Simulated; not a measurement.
# Sr4Cr2N6, PBE: a self-consistent calculation at fixed positions

Program: an electronic-structure code (development build), plane waves with its own PAW datasets. The cell matches entry 7012865 of the Crystallography Open Database, at 1.049 times its volume per atom.

## Input

Lengths are in Å, energies in eV and positions fractional. Keys for the starting density, mixing and convergence are left out.

```yaml
crystal:
  lattice:
    - [5.809511, 0.0, 0.0]
    - [2.610069, 5.456437, 0.0]
    - [2.531881, 1.016753, 6.190634]
  atoms:
    - { symbol: Sr, position: [0.34312, 0.05436, 0.80488] }
    - { symbol: Sr, position: [0.65688, 0.94564, 0.19512] }
    - { symbol: Sr, position: [0.08398, 0.68416, 0.67076] }
    - { symbol: Sr, position: [0.91602, 0.31584, 0.32924] }
    - { symbol: Cr, position: [0.35986, 0.55818, 0.18368] }
    - { symbol: Cr, position: [0.64014, 0.44182, 0.81632] }
    - { symbol: "N", position: [0.129, 0.8568, 0.2391] }
    - { symbol: "N", position: [0.871, 0.1432, 0.7609] }
    - { symbol: "N", position: [0.309, 0.4133, 0.9924] }
    - { symbol: "N", position: [0.691, 0.5867, 0.0076] }
    - { symbol: "N", position: [0.3997, 0.3369, 0.4122] }
    - { symbol: "N", position: [0.6003, 0.6631, 0.5878] }
kpoints:
  mp_grid: { grid: [4, 4, 3], shift: [0.5, 0.0, 0.0] }
magnetization:
  spin_polarized: false
scf:
  occupations: { method: fermi_dirac }
  lower_state_search: "off"
hamiltonian:
  pseudopotentials: { kind: paw }
  xc: pbe
basis:
  ecutwfc: 420
```

## Result

- Free energy: -23247.4712 eV per cell, -1937.2893 eV per atom (its zero depends on the PAW datasets)
- Energy extrapolated to zero smearing: -23247.4642 eV per cell
- Valence electrons: 98
- k-points at the start of the run: 24
- Spin: not polarised

Electrons near each atom are the smooth valence density's integral over a sphere (radii in Å: Sr 1.40, Cr 1.40, N 1.02). The spheres may overlap, only waves up to 11 Å⁻¹ are summed, and the values aren't ionic charges.

| Atom | Electrons |
|---|---|
| Sr 1 | 8.07 |
| Sr 2 | 8.07 |
| Sr 3 | 8.10 |
| Sr 4 | 8.10 |
| Cr 5 | 15.08 |
| Cr 6 | 15.08 |
| N 7 | 4.81 |
| N 8 | 4.81 |
| N 9 | 4.85 |
| N 10 | 4.85 |
| N 11 | 4.85 |
| N 12 | 4.85 |

Long-wave Fourier components of the smooth valence density, as its integral over the cell times exp(-iG·r), in electrons:

| h k l | d, Å | Re | Im |
|---|---|---|---|
| 0 0 1 | 6.191 | 9.86 | 0.00 |
| 0 1 0 | 5.384 | -21.4 | 0.00 |
| 1 0 0 | 5.022 | -14.8 | 0.00 |
| 1 1 1 | 4.694 | 14.5 | 0.00 |
| 1 0 1 | 4.595 | -18.9 | 0.00 |
| 1 1 0 | 4.594 | 17.1 | 0.00 |
| 0 1 1 | 4.434 | -0.92 | 0.00 |
| 0 1 -1 | 3.771 | -9.00 | 0.00 |
| 1 0 -1 | 3.448 | -0.13 | 0.00 |
| 1 1 2 | 3.235 | -2.55 | 0.00 |
| 1 -1 0 | 3.148 | 7.23 | 0.00 |
| 1 1 -1 | 3.138 | -6.45 | 0.00 |
| 0 0 2 | 3.095 | -22.1 | 0.00 |
| 1 0 2 | 3.053 | -8.41 | 0.00 |

This state isn't known to be the ground state.
